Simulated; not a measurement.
# S4GaInCd, r2SCAN: a self-consistent calculation at fixed positions

Program: an electronic-structure code (development build), plane waves with its own PAW datasets. The cell is a slab in vacuum. It was generated, and needn't be a real material.

## Input

Lengths are in Å, energies in eV and positions fractional. Keys for the starting density, mixing and convergence are left out.

```yaml
crystal:
  lattice:
    - [13.309947, 0.0, 0.0]
    - [-1.774636, -6.493849, 0.0]
    - [0.0, 0.0, 18.32431816]
  atoms:
    - { symbol: S, position: [0.339698, 0.651278, 0.52751473] }
    - { symbol: S, position: [0.115727, 0.23177, 0.53613554] }
    - { symbol: Ga, position: [0.31243, 0.333439, 0.52549002] }
    - { symbol: In, position: [0.816442, 0.596502, 0.48523028] }
    - { symbol: Cd, position: [0.525558, 0.767588, 0.49749252] }
    - { symbol: S, position: [0.9235, 0.247504, 0.46386446] }
    - { symbol: S, position: [0.623893, 0.467353, 0.47840696] }
kpoints:
  mp_grid: { grid: [2, 3, 1], shift: [0.0, 0.5, 0.0] }
magnetization:
  spin_polarized: false
scf:
  occupations: { method: fermi_dirac }
  lower_state_search: "off"
hamiltonian:
  pseudopotentials: { kind: paw }
  xc: r2scan
efield:
  axis: 3
  dipole_correction: true
basis:
  ecutwfc: 500
```

## Result

- Free energy: -21288.3976 eV per cell, -3041.1997 eV per atom (its zero depends on the PAW datasets)
- Energy extrapolated to zero smearing: -21288.2876 eV per cell
- Valence electrons: 70
- k-points at the start of the run: 4
- Spin: not polarised

Electrons near each atom are the smooth valence density's integral over a sphere (radii in Å: S 1.32, Ga 1.40, In 1.40, Cd 1.40). The spheres may overlap, only waves up to 11 Å⁻¹ are summed, and the values aren't ionic charges.

| Atom | Electrons |
|---|---|
| S 1 | 5.36 |
| S 2 | 4.89 |
| Ga 3 | 11.96 |
| In 4 | 11.22 |
| Cd 5 | 18.53 |
| S 6 | 4.83 |
| S 7 | 5.14 |

Long-wave Fourier components of the smooth valence density, as its integral over the cell times exp(-iG·r), in electrons:

| h k l | d, Å | Re | Im |
|---|---|---|---|
| 0 0 1 | 18.324 | -68.1 | 0.77 |
| 1 0 0 | 12.839 | -16.5 | 0.71 |
| 1 0 1 | 10.515 | 22.2 | -1.91 |
| 1 0 -1 | 10.515 | 10.7 | 0.24 |
| 0 0 2 | 9.162 | 62.8 | -1.45 |
| 1 0 2 | 7.458 | -27.1 | 3.20 |
| 1 0 -2 | 7.458 | -5.69 | -0.83 |
| 1 -1 0 | 6.529 | 17.0 | 16.9 |
| 0 1 0 | 6.494 | -20.5 | 6.99 |
| 2 0 0 | 6.420 | 2.72 | 9.26 |
| 1 -1 1 | 6.151 | -18.7 | -14.2 |
| 1 -1 -1 | 6.151 | -14.5 | -18.7 |
| 0 1 1 | 6.121 | 21.5 | -7.10 |
| 0 1 -1 | 6.121 | 18.4 | -7.49 |

This state isn't known to be the ground state.
